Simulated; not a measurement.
# O2, LDA: a self-consistent calculation at fixed positions

Program: an electronic-structure code (development build), plane waves with its own PAW datasets. The cell matches entry 2106196 of the Crystallography Open Database, at 1.011 times its volume per atom.

## Input

Lengths are in Å, energies in eV and positions fractional. Keys for the starting density, mixing and convergence are left out.

```yaml
crystal:
  lattice:
    - [0.0, 2.577403, 0.0]
    - [2.928183, -1.288702, 0.0]
    - [0.0, 0.0, -12.12624]
  atoms:
    - { symbol: O, position: [0.829, 0.658, 0.75] }
    - { symbol: O, position: [0.171, 0.342, 0.25] }
kpoints:
  mp_grid: { grid: [7, 6, 2], shift: [0.5, 0.0, 0.5] }
magnetization:
  spin_polarized: false
scf:
  occupations: { method: fermi_dirac }
  lower_state_search: "off"
hamiltonian:
  pseudopotentials: { kind: paw }
  xc: lda
basis:
  ecutwfc: 420
```

## Result

- Free energy: -1096.5291 eV per cell, -548.2646 eV per atom (its zero depends on the PAW datasets)
- Energy extrapolated to zero smearing: -1096.3591 eV per cell
- Valence electrons: 12
- k-points at the start of the run: 22
- Spin: not polarised

Electrons near each atom are the smooth valence density's integral over a sphere (radii in Å: O 0.95). The spheres may overlap, only waves up to 11 Å⁻¹ are summed, and the values aren't ionic charges.

| Atom | Electrons |
|---|---|
| O 1 | 4.95 |
| O 2 | 4.95 |

Long-wave Fourier components of the smooth valence density, as its integral over the cell times exp(-iG·r), in electrons:

| h k l | d, Å | Re | Im |
|---|---|---|---|
| 0 0 2 | 6.063 | -10.9 | 0.00 |
| 0 0 4 | 3.032 | 8.30 | 0.00 |
| 0 1 0 | 2.928 | -4.44 | 0.00 |
| 0 1 1 | 2.846 | -6.66 | 0.00 |
| 0 1 -1 | 2.846 | 6.66 | 0.00 |
| 0 1 2 | 2.637 | 4.09 | 0.00 |
| 0 1 -2 | 2.637 | 4.09 | 0.00 |
| 0 1 3 | 2.371 | 5.67 | 0.00 |
| 0 1 -3 | 2.371 | -5.67 | 0.00 |
| 1 0 0 | 2.359 | 3.22 | 0.00 |
| 1 -1 0 | 2.359 | 3.22 | 0.00 |
| 1 0 1 | 2.316 | -5.83 | 0.00 |
| 1 0 -1 | 2.316 | 5.83 | 0.00 |
| 1 -1 1 | 2.316 | 5.84 | 0.00 |

This state isn't known to be the ground state.
